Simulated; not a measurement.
# Ag2Au4, a composed functional: a self-consistent calculation at fixed positions

Program: an electronic-structure code (development build), plane waves with its own PAW datasets. The cell is a slab in vacuum. It was generated, and needn't be a real material.

## Input

Lengths are in Å, energies in eV and positions fractional. Keys for the starting density, mixing and convergence are left out.

```yaml
crystal:
  lattice:
    - [5.321995, 0.0, 0.0]
    - [-2.456821, -4.528154, 0.0]
    - [0.0, 0.0, 19.63358632]
  atoms:
    - { symbol: Ag, position: [0.067996, 0.942173, 0.4329316] }
    - { symbol: Ag, position: [0.389747, 0.587025, 0.48648631] }
    - { symbol: Au, position: [0.88878, 0.565431, 0.56602658] }
    - { symbol: Au, position: [0.417761, 0.090717, 0.56507755] }
    - { symbol: Au, position: [0.890621, 0.06985, 0.5670684] }
    - { symbol: Au, position: [0.719136, 0.257676, 0.45782662] }
kpoints:
  mp_grid: { grid: [4, 4, 1], shift: [0.0, 0.0, 0.0] }
magnetization:
  spin_polarized: false
scf:
  occupations: { method: cold, width: 0.0465 }
  lower_state_search: "off"
hamiltonian:
  pseudopotentials: { kind: paw }
  xc: { exchange: { b88: 0.33, pbe: 0.67 }, correlation: lda }
efield:
  axis: 3
  dipole_correction: true
basis:
  ecutwfc: 420
```

## Result

- Free energy: -68320.6249 eV per cell, -11386.7708 eV per atom (its zero depends on the PAW datasets)
- Energy extrapolated to zero smearing: -68320.6232 eV per cell
- Valence electrons: 114
- k-points at the start of the run: 10
- Spin: not polarised

Electrons near each atom are the smooth valence density's integral over a sphere (radii in Å: Ag 1.40, Au 1.40). The spheres may overlap, only waves up to 11 Å⁻¹ are summed, and the values aren't ionic charges.

| Atom | Electrons |
|---|---|
| Ag 1 | 17.88 |
| Ag 2 | 17.93 |
| Au 3 | 18.09 |
| Au 4 | 18.04 |
| Au 5 | 18.05 |
| Au 6 | 17.94 |

Long-wave Fourier components of the smooth valence density, as its integral over the cell times exp(-iG·r), in electrons:

| h k l | d, Å | Re | Im |
|---|---|---|---|
| 0 0 1 | 19.634 | -105 | 8.52 |
| 0 0 2 | 9.817 | 82.2 | -14.2 |
| 0 0 3 | 6.545 | -50.1 | 15.4 |
| 0 0 4 | 4.908 | 16.8 | -11.8 |
| 1 0 0 | 4.678 | 9.52 | 10.5 |
| 1 0 1 | 4.551 | -11.9 | -9.14 |
| 1 0 -1 | 4.551 | -2.92 | -9.58 |
| 0 1 0 | 4.528 | 13.1 | -10.0 |
| 1 -1 0 | 4.497 | -5.89 | -13.2 |
| 0 1 1 | 4.412 | -8.30 | 9.60 |
| 0 1 -1 | 4.412 | -13.1 | 8.73 |
| 1 -1 1 | 4.384 | 6.63 | 7.11 |
| 1 -1 -1 | 4.384 | 4.73 | 14.8 |
| 1 0 2 | 4.223 | 9.35 | 5.72 |

This state isn't known to be the ground state.
